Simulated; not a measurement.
# Ba4Ge2H4, r2SCAN: a self-consistent calculation at fixed positions

Program: an electronic-structure code (development build), plane waves with its own PAW datasets. The cell is a known structure type with other elements put in, then strained and with its atoms displaced. It was generated, and needn't be a real material.

## Input

Lengths are in Å, energies in eV and positions fractional. Keys for the starting density, mixing and convergence are left out.

```yaml
crystal:
  lattice:
    - [0.061011, 0.0085, 6.040754]
    - [6.184636, -3.319103, 3.07774]
    - [6.017866, 3.119082, -2.953891]
  atoms:
    - { symbol: Ba, position: [0.328835, 0.017108, 0.698686] }
    - { symbol: Ba, position: [0.656464, 0.98883, 0.298543] }
    - { symbol: Ba, position: [0.157446, 0.693064, 0.015663] }
    - { symbol: Ba, position: [0.840571, 0.298392, 0.000181] }
    - { symbol: Ge, position: [0.262106, 0.49841, 0.50234] }
    - { symbol: Ge, position: [0.7555, 0.503908, 0.502494] }
    - { symbol: H, position: [0.302494, 0.793826, 0.39379] }
    - { symbol: H, position: [0.659976, 0.235576, 0.55882] }
    - { symbol: H, position: [0.181621, 0.416811, 0.789609] }
    - { symbol: H, position: [0.840168, 0.578718, 0.228171] }
kpoints:
  mp_grid: { grid: [4, 3, 3], shift: [0.0, 0.0, 0.5] }
magnetization:
  spin_polarized: false
scf:
  occupations: { method: fermi_dirac, width: 0.0744 }
  lower_state_search: "off"
hamiltonian:
  pseudopotentials: { kind: paw }
  xc: r2scan
basis:
  ecutwfc: 500
```

## Result

- Free energy: -32524.7832 eV per cell, -3252.4783 eV per atom (its zero depends on the PAW datasets)
- Energy extrapolated to zero smearing: -32524.7232 eV per cell
- Valence electrons: 72
- k-points at the start of the run: 19
- Spin: not polarised

Electrons near each atom are the smooth valence density's integral over a sphere (radii in Å: Ba 1.40, Ge 1.40, H 0.66). The spheres may overlap, only waves up to 11 Å⁻¹ are summed, and the values aren't ionic charges.

| Atom | Electrons |
|---|---|
| Ba 1 | 7.42 |
| Ba 2 | 7.43 |
| Ba 3 | 7.43 |
| Ba 4 | 7.43 |
| Ge 5 | 12.80 |
| Ge 6 | 12.79 |
| H 7 | 0.55 |
| H 8 | 0.54 |
| H 9 | 0.55 |
| H 10 | 0.54 |

Long-wave Fourier components of the smooth valence density, as its integral over the cell times exp(-iG·r), in electrons:

| h k l | d, Å | Re | Im |
|---|---|---|---|
| 0 1 1 | 6.098 | 19.2 | -0.46 |
| 0 1 0 | 5.777 | -16.8 | -0.27 |
| 0 0 1 | 5.622 | -16.5 | -0.63 |
| 1 1 0 | 5.457 | 0.42 | 0.18 |
| 1 0 -1 | 5.369 | -0.35 | 0.05 |
| 1 0 0 | 4.414 | -0.05 | -0.36 |
| 1 1 -1 | 4.399 | -0.30 | 0.55 |
| 1 2 0 | 3.633 | -11.5 | -0.75 |
| 1 -1 -1 | 3.589 | -13.1 | -0.59 |
| 1 1 1 | 3.563 | 11.5 | 0.06 |
| 1 0 -2 | 3.506 | 10.1 | 1.07 |
| 0 2 1 | 3.490 | -28.7 | 0.60 |
| 1 2 1 | 3.405 | -0.43 | -0.03 |
| 0 1 2 | 3.388 | -29.2 | 0.52 |

This state isn't known to be the ground state.
